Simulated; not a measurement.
# F6Rb2Co, PBEsol +U: a self-consistent calculation at fixed positions

Program: an electronic-structure code (development build), plane waves with its own PAW datasets. The cell is strained, with displaced atoms. It was generated, and needn't be a real material.

## Input

Lengths are in Å, energies in eV and positions fractional. Keys for the starting density, mixing and convergence are left out.

```yaml
crystal:
  lattice:
    - [0.062344, 4.362158, 4.365761]
    - [4.33164, 0.028273, 4.399833]
    - [4.311707, 4.376297, 0.048206]
  atoms:
    - { symbol: F, position: [0.776234, 0.185969, 0.173534] }
    - { symbol: F, position: [0.19433, 0.792297, 0.188458] }
    - { symbol: F, position: [0.17952, 0.78806, 0.829094] }
    - { symbol: F, position: [0.798542, 0.172035, 0.816235] }
    - { symbol: F, position: [0.214173, 0.176276, 0.817227] }
    - { symbol: F, position: [0.784353, 0.797489, 0.20938] }
    - { symbol: Rb, position: [0.245122, 0.224289, 0.284341] }
    - { symbol: Rb, position: [0.724591, 0.762137, 0.750138] }
    - { symbol: Co, position: [0.976653, 0.036079, 0.988676], spin: 3.0 }
kpoints:
  mp_grid: { grid: [4, 4, 4], shift: [0.0, 0.0, 0.0] }
magnetization:
  spin_polarized: true
scf:
  occupations: { method: tetrahedron }
hamiltonian:
  pseudopotentials: { kind: paw }
  xc: pbesol
  hubbard:
    projectors: all-electron-ortho-atomic
    sites: [{ species: Co, l: d, u_eff: 5.86 }]
basis:
  ecutwfc: 420
```

## Result

- Free energy: -16326.0044 eV per cell, -1814.0005 eV per atom (its zero depends on the PAW datasets)
- Valence electrons: 77
- k-points at the start of the run: 36
- Spin: collinear
- Total spin moment of the cell: about 1.0 μB

Electrons near each atom are the smooth valence density's integral over a sphere (radii in Å: F 0.96, Rb 1.40, Co 1.39). The spheres may overlap, only waves up to 11 Å⁻¹ are summed, and the values aren't ionic charges. The spin moments are the program's own, from other spheres that don't overlap.

| Atom | Electrons | Spin moment, μB |
|---|---|---|
| F 1 | 7.10 | 0.07 |
| F 2 | 6.70 | -0.01 |
| F 3 | 6.73 | 0.02 |
| F 4 | 6.92 | 0.02 |
| F 5 | 6.77 | 0.00 |
| F 6 | 6.67 | -0.03 |
| Rb 7 | 7.44 | 0.00 |
| Rb 8 | 7.46 | 0.00 |
| Co 9 | 21.92 | 0.72 |

Eigenvalues of the Hubbard occupation matrices (spin up; spin down):

- Co 9 3d: 0.45 0.46 0.99 0.99 1.00; 0.24 0.38 0.41 0.99 1.00

Long-wave Fourier components of the smooth valence density, as its integral over the cell times exp(-iG·r), in electrons:

| h k l | d, Å | Re | Im |
|---|---|---|---|
| 1 1 1 | 5.059 | 29.3 | 1.86 |
| 0 1 0 | 5.015 | 29.5 | -1.68 |
| 0 0 1 | 4.984 | 28.7 | 0.67 |
| 1 0 0 | 4.962 | 24.5 | 2.54 |
| 1 1 0 | 4.358 | 16.7 | 0.78 |
| 1 0 1 | 4.355 | 17.4 | 3.73 |
| 0 1 1 | 4.290 | 18.6 | -0.80 |
| 1 2 1 | 3.087 | 15.4 | -2.65 |
| 2 1 1 | 3.085 | 12.5 | 5.18 |
| 0 1 -1 | 3.076 | 15.0 | -3.76 |
| 1 1 2 | 3.071 | 17.8 | -2.84 |
| 1 -1 0 | 3.041 | 13.4 | 4.32 |
| 1 0 -1 | 3.029 | 14.5 | 1.06 |
| 2 2 1 | 2.643 | 11.2 | 1.15 |

This state isn't known to be the ground state.
